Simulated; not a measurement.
# Li4Tl2Mg2, r2SCAN: a self-consistent calculation at fixed positions

Program: an electronic-structure code (development build), plane waves with its own PAW datasets. The cell is a known structure type with other elements put in, at an estimated volume, with no exact symmetry. It was generated, and needn't be a real material.

## Input

Lengths are in Å, energies in eV and positions fractional. Keys for the starting density, mixing and convergence are left out.

```yaml
crystal:
  lattice:
    - [-3.40101483, 6.94984545, 3.26540512]
    - [3.43654406, -0.06444712, 3.42983057]
    - [3.35582845, 3.44419579, 0.01626848]
  atoms:
    - { symbol: Li, position: [0.121255, 0.380049, 0.252727] }
    - { symbol: Li, position: [0.615814, 0.86123, 0.248989] }
    - { symbol: Li, position: [0.390646, 0.152112, 0.724502] }
    - { symbol: Li, position: [0.876004, 0.611395, 0.755137] }
    - { symbol: Tl, position: [0.236079, 0.751251, 0.51624] }
    - { symbol: Tl, position: [0.742868, 0.241695, 0.506826] }
    - { symbol: Mg, position: [0.004044, 0.02838, 0.973967] }
    - { symbol: Mg, position: [0.493409, 0.488994, 0.019581] }
kpoints:
  mp_grid: { grid: [3, 4, 5], shift: [0.0, 0.0, 0.0] }
magnetization:
  spin_polarized: false
scf:
  occupations: { method: fermi_dirac }
  lower_state_search: "off"
hamiltonian:
  pseudopotentials: { kind: paw }
  xc: r2scan
basis:
  ecutwfc: 500
```

## Result

- Free energy: -27592.2031 eV per cell, -3449.0254 eV per atom (its zero depends on the PAW datasets)
- Energy extrapolated to zero smearing: -27592.1701 eV per cell
- Valence electrons: 58
- k-points at the start of the run: 31
- Spin: not polarised

Electrons near each atom are the smooth valence density's integral over a sphere (radii in Å: Li 1.40, Tl 1.40, Mg 1.40). The spheres may overlap, only waves up to 11 Å⁻¹ are summed, and the values aren't ionic charges.

| Atom | Electrons |
|---|---|
| Li 1 | 2.68 |
| Li 2 | 2.65 |
| Li 3 | 2.68 |
| Li 4 | 2.67 |
| Tl 5 | 11.34 |
| Tl 6 | 11.34 |
| Mg 7 | 8.78 |
| Mg 8 | 8.79 |

Long-wave Fourier components of the smooth valence density, as its integral over the cell times exp(-iG·r), in electrons:

| h k l | d, Å | Re | Im |
|---|---|---|---|
| 1 0 0 | 7.802 | 0.27 | -0.47 |
| 1 0 1 | 4.160 | 0.16 | 2.01 |
| 0 1 0 | 4.147 | -0.17 | -2.17 |
| 0 1 1 | 4.098 | -0.76 | 0.50 |
| 1 -1 0 | 4.030 | -2.31 | 0.21 |
| 1 1 1 | 3.931 | -2.36 | -0.71 |
| 0 0 1 | 3.904 | -2.30 | 1.56 |
| 2 0 0 | 3.901 | -0.99 | -2.10 |
| 2 0 1 | 3.475 | 22.9 | 1.36 |
| 1 -1 -1 | 3.386 | 22.4 | 2.66 |
| 1 1 0 | 3.379 | 22.4 | 0.79 |
| 2 -1 0 | 3.196 | -1.31 | 0.68 |
| 2 1 1 | 3.120 | 0.90 | -0.60 |
| 1 0 -1 | 3.067 | -0.32 | -2.29 |

This state isn't known to be the ground state.
